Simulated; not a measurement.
# Cr2Sb2, r2SCAN0: a self-consistent calculation at fixed positions

Program: an electronic-structure code (development build), plane waves with its own PAW datasets. The cell is strained, with displaced atoms. It was generated, and needn't be a real material.

## Input

Lengths are in Å, energies in eV and positions fractional. Keys for the starting density, mixing and convergence are left out.

```yaml
crystal:
  lattice:
    - [1.897777, 3.592405, -0.05096]
    - [-1.982, 3.641032, -0.027199]
    - [-0.031465, -0.059757, 5.340235]
  atoms:
    - { symbol: Cr, position: [0.967924, 0.043024, 0.003822], spin: -3.0 }
    - { symbol: Cr, position: [0.023777, 0.959636, 0.528275], spin: 3.0 }
    - { symbol: Sb, position: [0.288321, 0.466463, 0.262517], spin: 0.0 }
    - { symbol: Sb, position: [0.735808, 0.558698, 0.666469], spin: 0.0 }
kpoints:
  mp_grid: { grid: [3, 3, 2], shift: [0, 0, 0] }
magnetization:
  spin_polarized: true
scf:
  occupations: { method: fermi_dirac, width: 0.0991 }
hamiltonian:
  pseudopotentials: { kind: paw }
  xc: r2scan0
basis:
  ecutwfc: 500
```

## Result

The hybrid ran on the mesh above. Its free energy and density were then corrected to a 5×5×4 mesh, by adding the change that an r2SCAN run showed between the two meshes.

- Free energy: -19756.5935 eV per cell, -4939.1484 eV per atom (its zero depends on the PAW datasets)
- Valence electrons: 58
- k-points at the start of the run: 10
- Spin: collinear
- Total spin moment of the cell: about -0.5 μB

Electrons near each atom are the smooth valence density's integral over a sphere (radii in Å: Cr 1.40, Sb 1.40). The spheres may overlap, only waves up to 11 Å⁻¹ are summed, and the values aren't ionic charges. The spin moments are the program's own, from other spheres that don't overlap.

| Atom | Electrons | Spin moment, μB |
|---|---|---|
| Cr 1 | 13.39 | -3.44 |
| Cr 2 | 14.21 | 2.89 |
| Sb 3 | 13.57 | 0.04 |
| Sb 4 | 13.63 | -0.03 |

Long-wave Fourier components of the smooth valence density, as the integral over the cell of the density times exp(-iG·r), in electrons:

| h k l | d, Å | Re | Im |
|---|---|---|---|
| 0 0 1 | 5.339 | -7.01 | 0.25 |
| 1 1 0 | 3.615 | 18.4 | 0.76 |
| 0 1 0 | 3.453 | 0.93 | 1.38 |
| 1 0 0 | 3.384 | 16.8 | 0.75 |
| 1 1 -1 | 3.025 | -14.9 | 2.94 |
| 1 1 1 | 2.963 | 17.2 | 1.00 |
| 0 1 1 | 2.900 | -0.17 | -3.36 |
| 0 1 -1 | 2.899 | 9.64 | -9.00 |
| 1 0 -1 | 2.886 | 16.0 | -3.20 |
| 1 0 1 | 2.831 | -14.7 | 2.35 |
| 0 0 2 | 2.670 | 4.81 | -9.24 |
| 1 1 -2 | 2.171 | 20.9 | -1.75 |
| 1 1 2 | 2.125 | 8.31 | -4.26 |
| 1 0 -2 | 2.118 | 9.12 | 5.84 |

This state isn't known to be the ground state. The atoms' spin moments are those before the correction to the finer mesh.
